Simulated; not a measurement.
# TmPd3, PBE: a self-consistent calculation at fixed positions

Program: an electronic-structure code (development build), plane waves with its own PAW datasets. The cell is a crystal's, with a point defect. It was generated, and needn't be a real material.

## Input

Lengths are in Å, energies in eV and positions fractional. Keys for the starting density, mixing and convergence are left out.

```yaml
crystal:
  lattice:
    - [4.06756, -0.010662, 0.004322]
    - [-0.010662, 4.050654, 0.021212]
    - [0.004322, 0.021212, 4.042872]
  atoms:
    - { symbol: Tm, position: [0.999098, 0.495994, 0.472559] }
    - { symbol: Pd, position: [0.518051, 0.983886, 0.530073] }
    - { symbol: Pd, position: [0.483665, 0.497185, 0.022823] }
    - { symbol: Pd, position: [0.006018, 0.004139, 0.02031] }
kpoints:
  mp_grid: { grid: [5, 5, 5], shift: [0.0, 0.5, 0.0] }
magnetization:
  spin_polarized: true
scf:
  occupations: { method: fermi_dirac }
hamiltonian:
  pseudopotentials: { kind: paw }
  xc: pbe
basis:
  ecutwfc: 420
```

## Result

- Free energy: -33832.7922 eV per cell, -8458.1981 eV per atom (its zero depends on the PAW datasets)
- Energy extrapolated to zero smearing: -33832.6563 eV per cell
- Valence electrons: 77
- k-points at the start of the run: 63
- Spin: collinear
- Total spin moment of the cell: about 1.8 μB

Electrons near each atom are the smooth valence density's integral over a sphere (radii in Å: Tm 1.40, Pd 1.40). The spheres may overlap, only waves up to 11 Å⁻¹ are summed, and the values aren't ionic charges. The spin moments are the program's own, from other spheres that don't overlap.

| Atom | Electrons | Spin moment, μB |
|---|---|---|
| Tm 1 | 21.07 | 1.63 |
| Pd 2 | 17.36 | 0.04 |
| Pd 3 | 17.39 | 0.04 |
| Pd 4 | 17.39 | 0.04 |

Long-wave Fourier components of the smooth valence density, as its integral over the cell times exp(-iG·r), in electrons:

| h k l | d, Å | Re | Im |
|---|---|---|---|
| 1 0 0 | 4.067 | 4.26 | -0.28 |
| 0 1 0 | 4.050 | -4.17 | 0.35 |
| 0 0 1 | 4.043 | -3.85 | -4.31 |
| 1 -1 0 | 2.878 | -3.82 | 3.54 |
| 0 1 1 | 2.877 | 3.74 | 3.68 |
| 1 0 1 | 2.870 | -4.47 | -7.46 |
| 1 0 -1 | 2.864 | -3.57 | 1.65 |
| 1 1 0 | 2.863 | -4.14 | 0.30 |
| 0 1 -1 | 2.846 | 4.43 | -6.10 |
| 1 -1 -1 | 2.351 | 40.3 | 0.38 |
| 1 1 1 | 2.346 | 40.1 | -1.11 |
| 1 -1 1 | 2.338 | 39.6 | -3.38 |
| 1 1 -1 | 2.326 | 39.7 | 2.69 |
| 2 0 0 | 2.034 | 34.1 | -0.60 |

This state isn't known to be the ground state. An open f shell has many self-consistent states, and a run often ends in a higher one.
